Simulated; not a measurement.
# Be4Er4Ge8, PBE: a self-consistent calculation at fixed positions

Program: an electronic-structure code (development build), plane waves with its own PAW datasets. The cell is a known structure type with other elements put in, then strained and with its atoms displaced. It was generated, and needn't be a real material.

## Input

Lengths are in Å, energies in eV and positions fractional. Keys for the starting density, mixing and convergence are left out.

```yaml
crystal:
  lattice:
    - [0.00901, 0.133142, 8.186451]
    - [4.051537, -0.042179, 0.004445]
    - [1.941308, 7.803291, -3.966499]
  atoms:
    - { symbol: Be, position: [0.403587, 0.347037, 0.278792] }
    - { symbol: Be, position: [0.094211, 0.6533, 0.696568] }
    - { symbol: Be, position: [0.598329, 0.664345, 0.714301] }
    - { symbol: Be, position: [0.8878, 0.336499, 0.311863] }
    - { symbol: Er, position: [0.696907, 0.788288, 0.381786] }
    - { symbol: Er, position: [0.329903, 0.162862, 0.629364] }
    - { symbol: Ge, position: [0.584886, 0.422562, 0.168808] }
    - { symbol: Ge, position: [0.413997, 0.603691, 0.825587] }
    - { symbol: Ge, position: [0.079267, 0.440476, 0.132938] }
    - { symbol: Ge, position: [0.913992, 0.563153, 0.840972] }
    - { symbol: Er, position: [0.257214, 0.009585, 0.002392] }
    - { symbol: Er, position: [0.736926, 0.010863, 0.999811] }
    - { symbol: Ge, position: [0.621126, 0.225659, 0.571687] }
    - { symbol: Ge, position: [0.054473, 0.777979, 0.422917] }
    - { symbol: Ge, position: [0.35943, 0.79567, 0.430211] }
    - { symbol: Ge, position: [0.94975, 0.179147, 0.573739] }
kpoints:
  mp_grid: { grid: [3, 5, 3], shift: [0.5, 0.0, 0.0] }
magnetization:
  spin_polarized: false
scf:
  occupations: { method: fermi_dirac }
  lower_state_search: "off"
hamiltonian:
  pseudopotentials: { kind: paw }
  xc: pbe
basis:
  ecutwfc: 420
```

## Result

- Free energy: -83077.7451 eV per cell, -5192.3591 eV per atom (its zero depends on the PAW datasets)
- Energy extrapolated to zero smearing: -83076.7601 eV per cell
- Valence electrons: 208
- k-points at the start of the run: 23
- Spin: not polarised

Electrons near each atom are the smooth valence density's integral over a sphere (radii in Å: Be 1.31, Er 1.40, Ge 1.40). The spheres may overlap, only waves up to 11 Å⁻¹ are summed, and the values aren't ionic charges.

| Atom | Electrons |
|---|---|
| Be 1 | 2.19 |
| Be 2 | 2.19 |
| Be 3 | 2.28 |
| Be 4 | 2.25 |
| Er 5 | 20.39 |
| Er 6 | 20.52 |
| Ge 7 | 13.39 |
| Ge 8 | 13.40 |
| Ge 9 | 13.03 |
| Ge 10 | 13.09 |
| Er 11 | 20.05 |
| Er 12 | 20.05 |
| Ge 13 | 13.17 |
| Ge 14 | 13.21 |
| Ge 15 | 13.16 |
| Ge 16 | 13.27 |

Long-wave Fourier components of the smooth valence density, as its integral over the cell times exp(-iG·r), in electrons:

| h k l | d, Å | Re | Im |
|---|---|---|---|
| 0 0 1 | 7.887 | -8.82 | 2.18 |
| 1 0 0 | 7.361 | -11.9 | 0.50 |
| 1 0 -1 | 7.170 | -9.20 | 1.25 |
| 1 0 1 | 4.489 | 18.4 | -3.25 |
| 1 0 -2 | 4.360 | 22.0 | -3.41 |
| 2 0 -1 | 4.092 | 23.2 | -8.18 |
| 0 0 2 | 3.943 | 39.6 | -1.82 |
| 0 1 0 | 3.943 | 16.8 | 2.17 |
| 0 1 1 | 3.904 | 13.7 | -0.76 |
| 2 0 0 | 3.680 | -16.2 | 2.47 |
| 1 1 0 | 3.634 | -9.44 | -2.62 |
| 1 -1 -1 | 3.627 | -11.5 | 8.99 |
| 2 0 -2 | 3.585 | -16.0 | 0.97 |
| 1 -1 0 | 3.337 | -2.79 | -7.11 |

This state isn't known to be the ground state.
